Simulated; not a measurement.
# S2Au2, r2SCAN: a self-consistent calculation at fixed positions

Program: an electronic-structure code (development build), plane waves with its own PAW datasets. The cell is a known structure type with other elements put in, at an estimated volume. It was generated, and needn't be a real material.

## Input

Lengths are in Å, energies in eV and positions fractional. Keys for the starting density, mixing and convergence are left out.

```yaml
crystal:
  lattice:
    - [2.013941, 3.488243, 0.0]
    - [-2.013941, 3.488243, 0.0]
    - [0.0, 0.0, 5.269486]
  atoms:
    - { symbol: S, position: [0.3333, 0.3334, 0.25] }
    - { symbol: S, position: [0.6666, 0.6667, 0.75] }
    - { symbol: Au, position: [0.0, 0.0, 0.0] }
    - { symbol: Au, position: [0.0, 0.0, 0.5] }
kpoints:
  mp_grid: { grid: [5, 5, 4], shift: [0.0, 0.0, 0.0] }
magnetization:
  spin_polarized: false
scf:
  occupations: { method: fermi_dirac }
  lower_state_search: "off"
hamiltonian:
  pseudopotentials: { kind: paw }
  xc: r2scan
basis:
  ecutwfc: 500
```

## Result

- Free energy: -28137.2691 eV per cell, -7034.3173 eV per atom (its zero depends on the PAW datasets)
- Energy extrapolated to zero smearing: -28137.2412 eV per cell
- Valence electrons: 50
- k-points at the start of the run: 27
- Spin: not polarised

Electrons near each atom are the smooth valence density's integral over a sphere (radii in Å: S 1.32, Au 1.40). The spheres may overlap, only waves up to 11 Å⁻¹ are summed, and the values aren't ionic charges.

| Atom | Electrons |
|---|---|
| S 1 | 5.22 |
| S 2 | 5.22 |
| Au 3 | 17.90 |
| Au 4 | 17.90 |

Long-wave Fourier components of the smooth valence density, as its integral over the cell times exp(-iG·r), in electrons:

| h k l | d, Å | Re | Im |
|---|---|---|---|
| 0 1 0 | 3.488 | 23.0 | 0.00 |
| 1 0 0 | 3.488 | 23.0 | 0.00 |
| 1 1 0 | 3.488 | 23.0 | 0.00 |
| 0 1 1 | 2.909 | -4.19 | 0.00 |
| 0 1 -1 | 2.909 | 4.19 | 0.00 |
| 1 0 1 | 2.909 | -4.19 | 0.00 |
| 1 0 -1 | 2.909 | 4.19 | 0.00 |
| 1 1 1 | 2.909 | 4.19 | 0.00 |
| 1 1 -1 | 2.909 | -4.19 | 0.00 |
| 0 0 2 | 2.635 | 16.8 | 0.00 |
| 0 1 2 | 2.102 | 16.3 | 0.00 |
| 0 1 -2 | 2.102 | 16.3 | 0.00 |
| 1 0 2 | 2.102 | 16.3 | 0.00 |
| 1 0 -2 | 2.102 | 16.3 | 0.00 |

This state isn't known to be the ground state.
